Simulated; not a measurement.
# FeI2, HSE06: a self-consistent calculation at fixed positions

Program: an electronic-structure code (development build), plane waves with its own PAW datasets. The cell is a known structure type with other elements put in, at an estimated volume. It was generated, and needn't be a real material.

## Input

Lengths are in Å, energies in eV and positions fractional. Keys for the starting density, mixing and convergence are left out.

```yaml
crystal:
  lattice:
    - [2.041134, 3.535344, 0.0]
    - [-2.041134, 3.535344, 0.0]
    - [0.0, 0.0, 6.788989]
  atoms:
    - { symbol: Fe, position: [0.0, 0.0, 0.0], spin: 4.0 }
    - { symbol: I, position: [0.33333, 0.33334, 0.25], spin: 0.0 }
    - { symbol: I, position: [0.66667, 0.66666, 0.75], spin: 0.0 }
kpoints:
  mp_grid: { grid: [5, 5, 3], shift: [0, 0, 0] }
magnetization:
  spin_polarized: true
scf:
  occupations: { method: fermi_dirac }
hamiltonian:
  pseudopotentials: { kind: paw }
  xc: hse06
basis:
  ecutwfc: 420
```

## Result

- Free energy: -19515.8964 eV per cell, -6505.2988 eV per atom (its zero depends on the PAW datasets)
- Energy extrapolated to zero smearing: -19515.8964 eV per cell
- Valence electrons: 50
- k-points at the start of the run: 12
- Spin: collinear
- Total spin moment of the cell: about 4.0 μB

Electrons near each atom are the smooth valence density's integral over a sphere (radii in Å: Fe 1.40, I 1.40). The spheres may overlap, only waves up to 11 Å⁻¹ are summed, and the values aren't ionic charges. The spin moments are the program's own, from other spheres that don't overlap.

| Atom | Electrons | Spin moment, μB |
|---|---|---|
| Fe 1 | 14.81 | 3.69 |
| I 2 | 15.12 | 0.09 |
| I 3 | 15.12 | 0.09 |

Long-wave Fourier components of the smooth valence density, as its integral over the cell times exp(-iG·r), in electrons:

| h k l | d, Å | Re | Im |
|---|---|---|---|
| 0 0 1 | 6.789 | 14.7 | 0.00 |
| 0 1 0 | 3.535 | 0.71 | 0.00 |
| 1 0 0 | 3.535 | 0.68 | 0.00 |
| 1 1 0 | 3.535 | 0.68 | 0.00 |
| 0 0 2 | 3.394 | -10.3 | 0.00 |
| 0 1 1 | 3.136 | -6.63 | 0.00 |
| 0 1 -1 | 3.136 | 29.6 | 0.00 |
| 1 0 1 | 3.136 | -6.72 | 0.00 |
| 1 0 -1 | 3.136 | 29.7 | 0.00 |
| 1 1 1 | 3.136 | 29.7 | 0.00 |
| 1 1 -1 | 3.136 | -6.72 | 0.00 |
| 0 1 2 | 2.449 | 18.3 | 0.00 |
| 0 1 -2 | 2.449 | 18.2 | 0.00 |
| 1 0 2 | 2.449 | 18.1 | 0.00 |

This state isn't known to be the ground state.
